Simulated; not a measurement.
# C2OH4F2, PBE: a self-consistent calculation at fixed positions

Program: an electronic-structure code (development build), plane waves with its own PAW datasets. The system is an isolated atom, molecule or cluster in a periodic box.

## Input

Lengths are in Å, energies in eV and positions fractional. Keys for the starting density, mixing and convergence are left out.

```yaml
crystal:
  lattice:
    - [13.906292, 0.0, 0.0]
    - [0.0, 13.948418, 0.0]
    - [0.0, 0.0, 14.815257]
  atoms:
    - { symbol: C, position: [0.463347684, 0.484489641, 0.423825079] }
    - { symbol: O, position: [0.485709849, 0.466640289, 0.51021351] }
    - { symbol: C, position: [0.5080622, 0.548422453, 0.54980945] }
    - { symbol: H, position: [0.530982508, 0.50554051, 0.38432813] }
    - { symbol: F, position: [0.440078223, 0.404930414, 0.381237987] }
    - { symbol: H, position: [0.406157067, 0.528832918, 0.417142114] }
    - { symbol: H, position: [0.509024527, 0.537078177, 0.618762013] }
    - { symbol: H, position: [0.450903114, 0.595069586, 0.540867485] }
    - { symbol: F, position: [0.593842933, 0.577448455, 0.5261337] }
kpoints:
  mp_grid: { grid: [1, 1, 1], shift: [0.0, 0.0, 0.0] }
magnetization:
  spin_polarized: false
scf:
  occupations: { method: fixed }
  lower_state_search: "off"
hamiltonian:
  pseudopotentials: { kind: paw }
  xc: pbe
basis:
  ecutwfc: 420
```

## Result

- Free energy: -2747.0808 eV per cell, -305.2312 eV per atom (its zero depends on the PAW datasets)
- Valence electrons: 32
- k-points at the start of the run: 1
- Spin: not polarised

Electrons near each atom are the smooth valence density's integral over a sphere (radii in Å: C 1.06, O 0.95, H 0.66, F 0.96). The spheres may overlap, only waves up to 11 Å⁻¹ are summed, and the values aren't ionic charges.

| Atom | Electrons |
|---|---|
| C 1 | 5.53 |
| O 2 | 6.19 |
| C 3 | 5.74 |
| H 4 | 0.84 |
| F 5 | 6.90 |
| H 6 | 1.01 |
| H 7 | 0.98 |
| H 8 | 0.97 |
| F 9 | 6.91 |

Long-wave Fourier components of the smooth valence density, as its integral over the cell times exp(-iG·r), in electrons:

| h k l | d, Å | Re | Im |
|---|---|---|---|
| 0 0 1 | 14.815 | -28.2 | -4.04 |
| 0 1 0 | 13.948 | -28.8 | -0.26 |
| 1 0 0 | 13.906 | -29.4 | -0.44 |
| 0 1 1 | 10.156 | 21.8 | 2.76 |
| 0 1 -1 | 10.156 | 29.3 | -4.02 |
| 1 0 1 | 10.139 | 23.0 | 3.41 |
| 1 0 -1 | 10.139 | 28.8 | -4.04 |
| 1 1 0 | 9.848 | 23.2 | 0.94 |
| 1 -1 0 | 9.848 | 29.8 | -0.21 |
| 1 1 1 | 8.201 | -14.7 | -1.94 |
| 1 1 -1 | 8.201 | -26.5 | 2.94 |
| 1 -1 1 | 8.201 | -27.3 | -3.78 |
| 1 -1 -1 | 8.201 | -25.3 | 3.82 |
| 0 0 2 | 7.408 | 19.0 | 4.96 |

This state isn't known to be the ground state.
